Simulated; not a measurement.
# CdN3O6Cs, r2SCAN: a self-consistent calculation at fixed positions

Program: an electronic-structure code (development build), plane waves with its own PAW datasets. The cell is a known structure type with other elements put in, at an estimated volume. It was generated, and needn't be a real material.

## Input

Lengths are in Å, energies in eV and positions fractional. Keys for the starting density, mixing and convergence are left out.

```yaml
crystal:
  lattice:
    - [3.895478, 2.249052, 3.143853]
    - [-3.895478, 2.249052, 3.143853]
    - [0.0, -4.498115, 3.143853]
  atoms:
    - { symbol: Cd, position: [0.0123, 0.0122, 0.0123] }
    - { symbol: "N", position: [0.0294, 0.0757, 0.4633] }
    - { symbol: "N", position: [0.4633, 0.0294, 0.0757] }
    - { symbol: "N", position: [0.0757, 0.4633, 0.0294] }
    - { symbol: O, position: [0.8367, 0.0636, 0.5892] }
    - { symbol: O, position: [0.5892, 0.8367, 0.0636] }
    - { symbol: O, position: [0.0636, 0.5892, 0.8367] }
    - { symbol: O, position: [0.2325, 0.0682, 0.577] }
    - { symbol: O, position: [0.577, 0.2325, 0.0682] }
    - { symbol: O, position: [0.0682, 0.577, 0.2325] }
    - { symbol: Cs, position: [0.5476, 0.5475, 0.5476] }
kpoints:
  mp_grid: { grid: [4, 4, 4], shift: [0.0, 0.0, 0.0] }
magnetization:
  spin_polarized: false
scf:
  occupations: { method: fermi_dirac }
  lower_state_search: "off"
hamiltonian:
  pseudopotentials: { kind: paw }
  xc: r2scan
basis:
  ecutwfc: 500
```

## Result

- Free energy: -18512.0922 eV per cell, -1682.9175 eV per atom (its zero depends on the PAW datasets)
- Energy extrapolated to zero smearing: -18512.0922 eV per cell
- Valence electrons: 80
- k-points at the start of the run: 36
- Spin: not polarised

Electrons near each atom are the smooth valence density's integral over a sphere (radii in Å: Cd 1.40, N 1.02, O 0.95, Cs 1.40). The spheres may overlap, only waves up to 11 Å⁻¹ are summed, and the values aren't ionic charges.

| Atom | Electrons |
|---|---|
| Cd 1 | 18.45 |
| N 2 | 5.87 |
| N 3 | 5.87 |
| N 4 | 5.87 |
| O 5 | 5.92 |
| O 6 | 5.92 |
| O 7 | 5.92 |
| O 8 | 5.90 |
| O 9 | 5.90 |
| O 10 | 5.90 |
| Cs 11 | 6.69 |

Long-wave Fourier components of the smooth valence density, as its integral over the cell times exp(-iG·r), in electrons:

| h k l | d, Å | Re | Im |
|---|---|---|---|
| 0 0 1 | 5.488 | 19.2 | -3.00 |
| 0 1 0 | 5.487 | 19.2 | -2.99 |
| 1 0 0 | 5.487 | 19.2 | -3.00 |
| 0 1 -1 | 3.896 | 8.10 | 2.42 |
| 1 0 -1 | 3.896 | 8.10 | -2.41 |
| 1 -1 0 | 3.896 | 8.10 | 2.40 |
| 0 1 1 | 3.865 | 8.54 | 2.05 |
| 1 0 1 | 3.865 | 8.53 | 2.04 |
| 1 1 0 | 3.865 | 8.54 | 2.05 |
| 1 -1 1 | 3.176 | -4.73 | 3.99 |
| 1 -1 -1 | 3.176 | -4.73 | -4.00 |
| 1 1 -1 | 3.176 | -4.73 | 4.00 |
| 1 1 1 | 3.144 | -1.04 | 11.6 |
| 0 0 2 | 2.744 | 25.0 | -15.7 |

This state isn't known to be the ground state.
